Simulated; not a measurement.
# Na, BLYP: a self-consistent calculation at fixed positions

Program: an electronic-structure code (development build), plane waves with its own PAW datasets. The system is an isolated atom, molecule or cluster in a periodic box.

## Input

Lengths are in Å, energies in eV and positions fractional. Keys for the starting density, mixing and convergence are left out.

```yaml
crystal:
  lattice:
    - [8.486813, 0.0, 0.0]
    - [0.0, 10.177006, 0.0]
    - [0.0, 0.0, 9.809979]
  atoms:
    - { symbol: Na, position: [0.980748, 0.778743, 0.0712] }
kpoints:
  mp_grid: { grid: [1, 1, 1], shift: [0.0, 0.0, 0.0] }
magnetization:
  spin_polarized: false
scf:
  occupations: { method: gaussian, width: 0.0467 }
  lower_state_search: "off"
hamiltonian:
  pseudopotentials: { kind: paw }
  xc: blyp
basis:
  ecutwfc: 420
```

## Result

- Free energy: -1488.5369 eV per cell, -1488.5369 eV per atom (its zero depends on the PAW datasets)
- Energy extrapolated to zero smearing: -1488.5237 eV per cell
- Valence electrons: 9
- k-points at the start of the run: 1
- Spin: not polarised

Electrons near each atom are the smooth valence density's integral over a sphere (radii in Å: Na 1.40). The spheres may overlap, only waves up to 11 Å⁻¹ are summed, and the values aren't ionic charges.

| Atom | Electrons |
|---|---|
| Na 1 | 8.17 |

Long-wave Fourier components of the smooth valence density, as its integral over the cell times exp(-iG·r), in electrons:

| h k l | d, Å | Re | Im |
|---|---|---|---|
| 0 1 0 | 10.177 | 1.54 | 8.43 |
| 0 0 1 | 9.810 | 7.70 | -3.69 |
| 1 0 0 | 8.487 | 8.33 | 1.01 |
| 0 1 1 | 7.063 | 4.83 | 6.65 |
| 0 1 -1 | 7.063 | -2.17 | 7.93 |
| 1 1 0 | 6.518 | 0.48 | 8.09 |
| 1 -1 0 | 6.518 | 2.41 | -7.74 |
| 1 0 1 | 6.418 | 7.65 | -2.59 |
| 1 0 -1 | 6.418 | 6.81 | 4.35 |
| 1 1 1 | 5.429 | 3.81 | 6.86 |
| 1 1 -1 | 5.429 | -2.97 | 7.26 |
| 1 -1 1 | 5.429 | -1.14 | -7.76 |
| 1 -1 -1 | 5.429 | 5.34 | -5.75 |
| 0 2 0 | 5.088 | -7.26 | 2.74 |

This state isn't known to be the ground state.
